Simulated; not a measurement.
# Au3Ga3Mg3, PBE: a self-consistent calculation at fixed positions

Program: an electronic-structure code (development build), plane waves with its own PAW datasets. The cell matches entry 2019455 of the Crystallography Open Database, at 0.979 times its volume per atom.

## Input

Lengths are in Å, energies in eV and positions fractional. Keys for the starting density, mixing and convergence are left out.

```yaml
crystal:
  lattice:
    - [7.316546, 0.0, 0.0]
    - [-3.658273, 6.336316, 0.0]
    - [0.0, 0.0, 3.350148]
  atoms:
    - { symbol: Au, position: [0.0, 0.0, 0.0] }
    - { symbol: Au, position: [0.3333, 0.6667, 0.5] }
    - { symbol: Au, position: [0.6667, 0.3333, 0.5] }
    - { symbol: Ga, position: [0.2816, 0.0, 0.5] }
    - { symbol: Ga, position: [0.7184, 0.7184, 0.5] }
    - { symbol: Ga, position: [0.0, 0.2816, 0.5] }
    - { symbol: Mg, position: [0.6152, 0.0, 0.0] }
    - { symbol: Mg, position: [0.3848, 0.3848, 0.0] }
    - { symbol: Mg, position: [0.0, 0.6152, 0.0] }
kpoints:
  mp_grid: { grid: [3, 3, 5], shift: [0.0, 0.0, 0.0] }
magnetization:
  spin_polarized: false
scf:
  occupations: { method: fermi_dirac, width: 0.0179 }
  lower_state_search: "off"
hamiltonian:
  pseudopotentials: { kind: paw }
  xc: pbe
basis:
  ecutwfc: 420
```

## Result

- Free energy: -56572.1184 eV per cell, -6285.7909 eV per atom (its zero depends on the PAW datasets)
- Energy extrapolated to zero smearing: -56572.1176 eV per cell
- Valence electrons: 126
- k-points at the start of the run: 12
- Spin: not polarised

Electrons near each atom are the smooth valence density's integral over a sphere (radii in Å: Au 1.40, Ga 1.40, Mg 1.40). The spheres may overlap, only waves up to 11 Å⁻¹ are summed, and the values aren't ionic charges.

| Atom | Electrons |
|---|---|
| Au 1 | 18.12 |
| Au 2 | 17.99 |
| Au 3 | 17.99 |
| Ga 4 | 12.10 |
| Ga 5 | 12.10 |
| Ga 6 | 12.10 |
| Mg 7 | 9.02 |
| Mg 8 | 9.02 |
| Mg 9 | 9.02 |

Long-wave Fourier components of the smooth valence density, as its integral over the cell times exp(-iG·r), in electrons:

| h k l | d, Å | Re | Im |
|---|---|---|---|
| 1 0 0 | 6.336 | 2.63 | 0.00 |
| 0 1 0 | 6.336 | 2.63 | 0.00 |
| 1 -1 0 | 6.336 | 2.61 | 0.00 |
| 1 1 0 | 3.658 | 17.0 | -5.63 |
| 2 -1 0 | 3.658 | 17.0 | 5.63 |
| 1 -2 0 | 3.658 | 17.0 | -5.63 |
| 0 0 1 | 3.350 | -19.4 | 0.00 |
| 2 0 0 | 3.168 | 1.09 | 0.00 |
| 0 2 0 | 3.168 | 1.09 | 0.00 |
| 2 -2 0 | 3.168 | 1.11 | 0.00 |
| 0 1 1 | 2.962 | 14.2 | 0.00 |
| 0 1 -1 | 2.962 | 14.2 | 0.00 |
| 1 0 1 | 2.962 | 14.2 | 0.00 |
| 1 0 -1 | 2.962 | 14.2 | 0.00 |

This state isn't known to be the ground state.
